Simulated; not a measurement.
# PbRb2NaF6, a composed functional: a self-consistent calculation at fixed positions

Program: an electronic-structure code (development build), plane waves with its own PAW datasets. The cell is a known structure type with other elements put in, at an estimated volume. It was generated, and needn't be a real material.

## Input

Lengths are in Å, energies in eV and positions fractional. Keys for the starting density, mixing and convergence are left out.

```yaml
crystal:
  lattice:
    - [0.0, 4.504204, 4.504204]
    - [4.504204, 0.0, 4.504204]
    - [4.504204, 4.504204, 0.0]
  atoms:
    - { symbol: Pb, position: [0.0, 0.0, 0.0] }
    - { symbol: Rb, position: [0.25, 0.25, 0.25] }
    - { symbol: Rb, position: [0.75, 0.75, 0.75] }
    - { symbol: Na, position: [0.5, 0.5, 0.5] }
    - { symbol: F, position: [0.76, 0.24, 0.24] }
    - { symbol: F, position: [0.24, 0.76, 0.24] }
    - { symbol: F, position: [0.24, 0.76, 0.76] }
    - { symbol: F, position: [0.76, 0.24, 0.76] }
    - { symbol: F, position: [0.24, 0.24, 0.76] }
    - { symbol: F, position: [0.76, 0.76, 0.24] }
kpoints:
  mp_grid: { grid: [4, 4, 4], shift: [0.0, 0.0, 0.0] }
magnetization:
  spin_polarized: false
scf:
  occupations: { method: methfessel_paxton, width: 0.0498 }
  lower_state_search: "off"
hamiltonian:
  pseudopotentials: { kind: paw }
  xc: { exchange: r2scan, correlation: pbesol }
total_charge: -1
basis:
  ecutwfc: 500
```

## Result

- Free energy: -24866.9776 eV per cell, -2486.6978 eV per atom (its zero depends on the PAW datasets)
- Energy extrapolated to zero smearing: -24866.9776 eV per cell
- Valence electrons: 84
- k-points at the start of the run: 8
- Spin: not polarised

Electrons near each atom are the smooth valence density's integral over a sphere (radii in Å: Pb 1.40, Rb 1.40, Na 1.40, F 0.96). The spheres may overlap, only waves up to 11 Å⁻¹ are summed, and the values aren't ionic charges.

| Atom | Electrons |
|---|---|
| Pb 1 | 12.34 |
| Rb 2 | 7.47 |
| Rb 3 | 7.47 |
| Na 4 | 8.38 |
| F 5 | 6.78 |
| F 6 | 6.78 |
| F 7 | 6.78 |
| F 8 | 6.78 |
| F 9 | 6.78 |
| F 10 | 6.78 |

Long-wave Fourier components of the smooth valence density, as its integral over the cell times exp(-iG·r), in electrons:

| h k l | d, Å | Re | Im |
|---|---|---|---|
| 0 0 1 | 5.201 | 5.54 | 0.00 |
| 0 1 0 | 5.201 | 5.54 | 0.00 |
| 1 0 0 | 5.201 | 5.54 | 0.00 |
| 1 1 1 | 5.201 | 5.54 | 0.00 |
| 0 1 1 | 4.504 | 18.7 | 0.00 |
| 1 0 1 | 4.504 | 18.7 | 0.00 |
| 1 1 0 | 4.504 | 18.7 | 0.00 |
| 1 2 1 | 3.185 | 12.4 | 0.00 |
| 2 1 1 | 3.185 | 12.4 | 0.00 |
| 0 1 -1 | 3.185 | 12.4 | 0.00 |
| 1 0 -1 | 3.185 | 12.4 | 0.00 |
| 1 1 2 | 3.185 | 12.4 | 0.00 |
| 1 -1 0 | 3.185 | 12.4 | 0.00 |
| 0 1 2 | 2.716 | -0.25 | 0.00 |

This state isn't known to be the ground state.
